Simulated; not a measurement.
# O4K2F2S2Au2Ca2Sb2, a composed functional: a self-consistent calculation at fixed positions

Program: an electronic-structure code (development build), plane waves with its own PAW datasets. The cell is a stack of two films. It was generated, and needn't be a real material.

## Input

Lengths are in Å, energies in eV and positions fractional. Keys for the starting density, mixing and convergence are left out.

```yaml
crystal:
  lattice:
    - [5.088748, 0.061512, -0.036344]
    - [0.089188, 7.560412, 0.006699]
    - [-0.062656, 0.007965, 8.93817]
  atoms:
    - { symbol: O, position: [0.120397, 0.105135, 0.055044] }
    - { symbol: O, position: [0.602891, 0.667474, 0.205748] }
    - { symbol: O, position: [0.055702, 0.679028, 0.197459] }
    - { symbol: O, position: [0.559454, 0.124689, 0.063661] }
    - { symbol: K, position: [0.326672, 0.528647, 0.444712] }
    - { symbol: K, position: [0.857974, 0.013487, 0.323078] }
    - { symbol: F, position: [0.349058, 0.129959, 0.442533] }
    - { symbol: F, position: [0.82185, 0.426723, 0.333824] }
    - { symbol: S, position: [0.361242, 0.247123, 0.077031] }
    - { symbol: S, position: [0.83967, 0.538792, 0.185361] }
    - { symbol: Au, position: [0.236494, 0.488285, 0.779458] }
    - { symbol: Au, position: [0.758368, 0.022355, 0.914442] }
    - { symbol: Ca, position: [0.780781, 0.250182, 0.633664] }
    - { symbol: Ca, position: [0.78072, 0.757406, 0.627199] }
    - { symbol: Sb, position: [0.254008, 0.995948, 0.752665] }
    - { symbol: Sb, position: [0.724685, 0.46494, 0.901365] }
kpoints:
  mp_grid: { grid: [4, 3, 2], shift: [0.5, 0.0, 0.5] }
magnetization:
  spin_polarized: false
scf:
  occupations: { method: fermi_dirac, width: 0.0671 }
  lower_state_search: "off"
hamiltonian:
  pseudopotentials: { kind: paw }
  xc:
    exchange: { pbe: { weight: 1.0, kappa: 0.668, mu: 0.1359 } }
    correlation: lda
basis:
  ecutwfc: 420
```

## Result

- Free energy: -51528.5123 eV per cell, -3220.5320 eV per atom (its zero depends on the PAW datasets)
- Energy extrapolated to zero smearing: -51528.4626 eV per cell
- Valence electrons: 156
- k-points at the start of the run: 12
- Spin: not polarised

Electrons near each atom are the smooth valence density's integral over a sphere (radii in Å: O 0.95, K 1.40, F 0.96, S 1.32, Au 1.40, Ca 1.40, Sb 1.40). The spheres may overlap, only waves up to 11 Å⁻¹ are summed, and the values aren't ionic charges.

| Atom | Electrons |
|---|---|
| O 1 | 5.69 |
| O 2 | 5.80 |
| O 3 | 5.78 |
| O 4 | 6.26 |
| K 5 | 7.88 |
| K 6 | 7.82 |
| F 7 | 6.63 |
| F 8 | 6.85 |
| S 9 | 7.53 |
| S 10 | 7.94 |
| Au 11 | 17.82 |
| Au 12 | 18.12 |
| Ca 13 | 8.47 |
| Ca 14 | 8.41 |
| Sb 15 | 13.03 |
| Sb 16 | 13.19 |

Long-wave Fourier components of the smooth valence density, as its integral over the cell times exp(-iG·r), in electrons:

| h k l | d, Å | Re | Im |
|---|---|---|---|
| 0 0 1 | 8.938 | 18.1 | 21.0 |
| 0 1 0 | 7.559 | -2.20 | -14.8 |
| 0 1 1 | 5.777 | 12.7 | -3.86 |
| 0 1 -1 | 5.766 | 2.24 | -10.1 |
| 1 0 0 | 5.087 | 2.16 | 14.1 |
| 0 0 2 | 4.469 | -15.0 | 15.1 |
| 1 0 -1 | 4.448 | -10.5 | 14.2 |
| 1 0 1 | 4.394 | 8.32 | 10.3 |
| 1 1 0 | 4.268 | -0.98 | 9.90 |
| 1 -1 0 | 4.175 | 2.40 | -1.15 |
| 1 1 -1 | 3.868 | 6.32 | 0.04 |
| 0 1 2 | 3.850 | 22.6 | -19.5 |
| 0 1 -2 | 3.843 | 7.00 | -12.5 |
| 1 1 1 | 3.835 | -4.62 | 7.76 |

This state isn't known to be the ground state.
